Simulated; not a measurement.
# Mg2Si, a composed functional: a self-consistent calculation at fixed positions

Program: an electronic-structure code (development build), plane waves with its own PAW datasets. The cell is a known structure type with other elements put in, then strained and with its atoms displaced. It was generated, and needn't be a real material.

## Input

Lengths are in Å, energies in eV and positions fractional. Keys for the starting density, mixing and convergence are left out.

```yaml
crystal:
  lattice:
    - [0.068458, 2.782, 2.723506]
    - [2.751551, 0.012527, 2.779438]
    - [2.7405, 2.82688, 0.023577]
  atoms:
    - { symbol: Mg, position: [0.255196, 0.17928, 0.284226] }
    - { symbol: Mg, position: [0.724553, 0.753929, 0.767379] }
    - { symbol: Si, position: [0.027229, 0.021313, 0.9404] }
kpoints:
  mp_grid: { grid: [6, 6, 6], shift: [0.0, 0.5, 0.0] }
magnetization:
  spin_polarized: false
scf:
  occupations: { method: fermi_dirac }
  lower_state_search: "off"
hamiltonian:
  pseudopotentials: { kind: paw }
  xc:
    exchange: { pbe: { weight: 1.0, kappa: 0.863, mu: 0.2579 } }
    correlation: lda
basis:
  ecutwfc: 420
```

## Result

- Free energy: -4536.2307 eV per cell, -1512.0769 eV per atom (its zero depends on the PAW datasets)
- Energy extrapolated to zero smearing: -4536.2266 eV per cell
- Valence electrons: 24
- k-points at the start of the run: 108
- Spin: not polarised

Electrons near each atom are the smooth valence density's integral over a sphere (radii in Å: Mg 1.40, Si 1.40). The spheres may overlap, only waves up to 11 Å⁻¹ are summed, and the values aren't ionic charges.

| Atom | Electrons |
|---|---|
| Mg 1 | 9.80 |
| Mg 2 | 9.78 |
| Si 3 | 4.26 |

Long-wave Fourier components of the smooth valence density, as its integral over the cell times exp(-iG·r), in electrons:

| h k l | d, Å | Re | Im |
|---|---|---|---|
| 1 1 1 | 3.215 | 0.33 | -0.04 |
| 0 1 0 | 3.196 | 4.90 | 0.49 |
| 0 0 1 | 3.177 | 0.65 | 0.74 |
| 1 0 0 | 3.109 | 0.02 | -0.36 |
| 1 0 1 | 2.798 | -12.6 | 1.57 |
| 1 1 0 | 2.739 | -12.1 | -3.98 |
| 0 1 1 | 2.711 | -12.5 | -0.40 |
| 0 1 -1 | 1.969 | 10.2 | 3.96 |
| 1 1 2 | 1.968 | 11.3 | -0.58 |
| 1 2 1 | 1.955 | 10.2 | 3.40 |
| 2 1 1 | 1.945 | 11.0 | 1.95 |
| 1 -1 0 | 1.927 | 10.4 | -1.57 |
| 1 0 -1 | 1.899 | 10.7 | 2.52 |
| 1 0 2 | 1.690 | 1.72 | -0.62 |

This state isn't known to be the ground state.
